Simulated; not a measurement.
# Be2Cl8F2, a composed functional: a self-consistent calculation at fixed positions

Program: an electronic-structure code (development build), plane waves with its own PAW datasets. The cell is a known structure type with other elements put in, at an estimated volume. It was generated, and needn't be a real material.

## Input

Lengths are in Å, energies in eV and positions fractional. Keys for the starting density, mixing and convergence are left out.

```yaml
crystal:
  lattice:
    - [6.080299, 0.0, 0.0]
    - [-0.096177, 6.802791, 0.0]
    - [-2.13956, -1.764502, 6.53957]
  atoms:
    - { symbol: Be, position: [0.078, 0.269, 0.214] }
    - { symbol: Be, position: [0.922, 0.731, 0.786] }
    - { symbol: Cl, position: [0.372, 0.272, 0.515] }
    - { symbol: Cl, position: [0.628, 0.728, 0.485] }
    - { symbol: Cl, position: [0.826, 0.116, 0.331] }
    - { symbol: Cl, position: [0.174, 0.884, 0.669] }
    - { symbol: F, position: [0.006, 0.516, 0.283] }
    - { symbol: F, position: [0.994, 0.484, 0.717] }
    - { symbol: Cl, position: [0.808, 0.139, 0.887] }
    - { symbol: Cl, position: [0.192, 0.861, 0.113] }
    - { symbol: Cl, position: [0.336, 0.314, 0.065] }
    - { symbol: Cl, position: [0.664, 0.686, 0.935] }
kpoints:
  mp_grid: { grid: [3, 3, 3], shift: [0.0, 0.0, 0.0] }
magnetization:
  spin_polarized: false
scf:
  occupations: { method: gaussian, width: 0.0129 }
  lower_state_search: "off"
hamiltonian:
  pseudopotentials: { kind: paw }
  xc: { exchange: { rpbe: 0.75, rpw86: 0.25 }, correlation: pbe }
basis:
  ecutwfc: 420
```

## Result

- Free energy: -10499.0753 eV per cell, -874.9229 eV per atom (its zero depends on the PAW datasets)
- Energy extrapolated to zero smearing: -10499.0745 eV per cell
- Valence electrons: 74
- k-points at the start of the run: 14
- Spin: not polarised

Electrons near each atom are the smooth valence density's integral over a sphere (radii in Å: Be 1.31, Cl 1.28, F 0.96). The spheres may overlap, only waves up to 11 Å⁻¹ are summed, and the values aren't ionic charges.

| Atom | Electrons |
|---|---|
| Be 1 | 2.01 |
| Be 2 | 2.01 |
| Cl 3 | 5.94 |
| Cl 4 | 5.94 |
| Cl 5 | 5.94 |
| Cl 6 | 5.94 |
| F 7 | 6.59 |
| F 8 | 6.59 |
| Cl 9 | 5.98 |
| Cl 10 | 5.98 |
| Cl 11 | 5.98 |
| Cl 12 | 5.98 |

Long-wave Fourier components of the smooth valence density, as its integral over the cell times exp(-iG·r), in electrons:

| h k l | d, Å | Re | Im |
|---|---|---|---|
| 0 1 0 | 6.568 | -3.47 | 0.00 |
| 0 0 1 | 6.540 | 0.15 | 0.00 |
| 1 0 0 | 5.772 | 11.0 | 0.00 |
| 0 1 -1 | 5.389 | 6.46 | 0.00 |
| 1 0 -1 | 5.216 | 3.37 | 0.00 |
| 1 -1 0 | 4.555 | -1.18 | 0.00 |
| 1 1 -1 | 4.352 | 1.98 | 0.00 |
| 1 1 0 | 4.145 | -6.89 | 0.00 |
| 0 1 1 | 4.128 | -2.13 | 0.00 |
| 1 -1 -1 | 3.861 | -1.72 | 0.00 |
| 1 0 1 | 3.778 | -1.90 | 0.00 |
| 1 -1 1 | 3.625 | 4.12 | 0.00 |
| 1 0 -2 | 3.329 | -1.80 | 0.00 |
| 0 2 -1 | 3.300 | 0.20 | 0.00 |

This state isn't known to be the ground state.
